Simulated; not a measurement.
# K2FeF6Na, LDA +U: a self-consistent calculation at fixed positions

Program: an electronic-structure code (development build), plane waves with its own PAW datasets. The cell is a known structure type with other elements put in, then strained and with its atoms displaced. It was generated, and needn't be a real material. It carries a charge of +2 e.

## Input

Lengths are in Å, energies in eV and positions fractional. Keys for the starting density, mixing and convergence are left out.

```yaml
crystal:
  lattice:
    - [-0.038732, 4.164499, 4.240125]
    - [4.144266, 0.023091, 4.178303]
    - [4.185943, 4.144354, -0.018586]
  atoms:
    - { symbol: K, position: [0.25224, 0.240417, 0.253131] }
    - { symbol: K, position: [0.741435, 0.765761, 0.769588] }
    - { symbol: Fe, position: [0.020131, 0.991228, 0.970921] }
    - { symbol: F, position: [0.793715, 0.210218, 0.268948] }
    - { symbol: F, position: [0.22411, 0.784782, 0.21562] }
    - { symbol: F, position: [0.202923, 0.777601, 0.800733] }
    - { symbol: F, position: [0.782425, 0.228014, 0.759286] }
    - { symbol: F, position: [0.227137, 0.227736, 0.768494] }
    - { symbol: F, position: [0.776462, 0.778742, 0.240274] }
    - { symbol: Na, position: [0.506777, 0.489171, 0.499604] }
kpoints:
  mp_grid: { grid: [4, 4, 4], shift: [0.5, 0.0, 0.0] }
magnetization:
  spin_polarized: true
  magnetic_field: 17.51
scf:
  occupations: { method: fermi_dirac }
hamiltonian:
  pseudopotentials: { kind: paw }
  xc: lda
  hubbard:
    projectors: all-electron-ortho-atomic
    sites: [{ species: Fe, l: d, u_eff: 4.49 }]
total_charge: 2
basis:
  ecutwfc: 420
```

## Result

- Free energy: -13652.2009 eV per cell, -1365.2201 eV per atom (its zero depends on the PAW datasets)
- Energy extrapolated to zero smearing: -13652.1562 eV per cell
- Valence electrons: 83
- k-points at the start of the run: 32
- Spin: collinear
- Total spin moment of the cell: about 3.0 μB

Electrons near each atom are the smooth valence density's integral over a sphere (radii in Å: K 1.40, Fe 1.40, F 0.96, Na 1.40). The spheres may overlap, only waves up to 11 Å⁻¹ are summed, and the values aren't ionic charges. The spin moments are the program's own, from other spheres that don't overlap.

| Atom | Electrons | Spin moment, μB |
|---|---|---|
| K 1 | 7.76 | 0.00 |
| K 2 | 7.76 | 0.00 |
| Fe 3 | 17.05 | 2.73 |
| F 4 | 6.50 | -0.26 |
| F 5 | 6.57 | -0.05 |
| F 6 | 6.72 | 0.11 |
| F 7 | 6.58 | 0.00 |
| F 8 | 6.58 | 0.00 |
| F 9 | 6.54 | -0.07 |
| Na 10 | 8.36 | 0.00 |

Eigenvalues of the Hubbard occupation matrices (spin up; spin down):

- Fe 3 3d: 0.68 0.76 0.99 0.99 0.99; 0.18 0.20 0.20 0.32 0.34

Long-wave Fourier components of the smooth valence density, as the integral over the cell of the density times exp(-iG·r), in electrons:

| h k l | d, Å | Re | Im |
|---|---|---|---|
| 1 0 0 | 4.874 | 13.0 | -1.28 |
| 0 0 1 | 4.843 | 10.2 | 2.05 |
| 1 1 1 | 4.816 | 9.18 | 1.06 |
| 0 1 0 | 4.780 | 13.6 | 0.07 |
| 1 1 0 | 4.218 | 20.1 | -0.50 |
| 0 1 1 | 4.184 | 20.1 | 6.70 |
| 1 0 1 | 4.143 | 19.6 | -2.61 |
| 1 0 -1 | 2.999 | 17.6 | -6.28 |
| 2 1 1 | 2.971 | 17.6 | -1.71 |
| 1 1 2 | 2.945 | 17.2 | 4.11 |
| 1 -1 0 | 2.942 | 18.4 | -2.19 |
| 1 2 1 | 2.942 | 17.5 | 3.51 |
| 0 1 -1 | 2.940 | 17.0 | 3.41 |
| 2 1 0 | 2.558 | 4.24 | -1.63 |

This state isn't known to be the ground state.
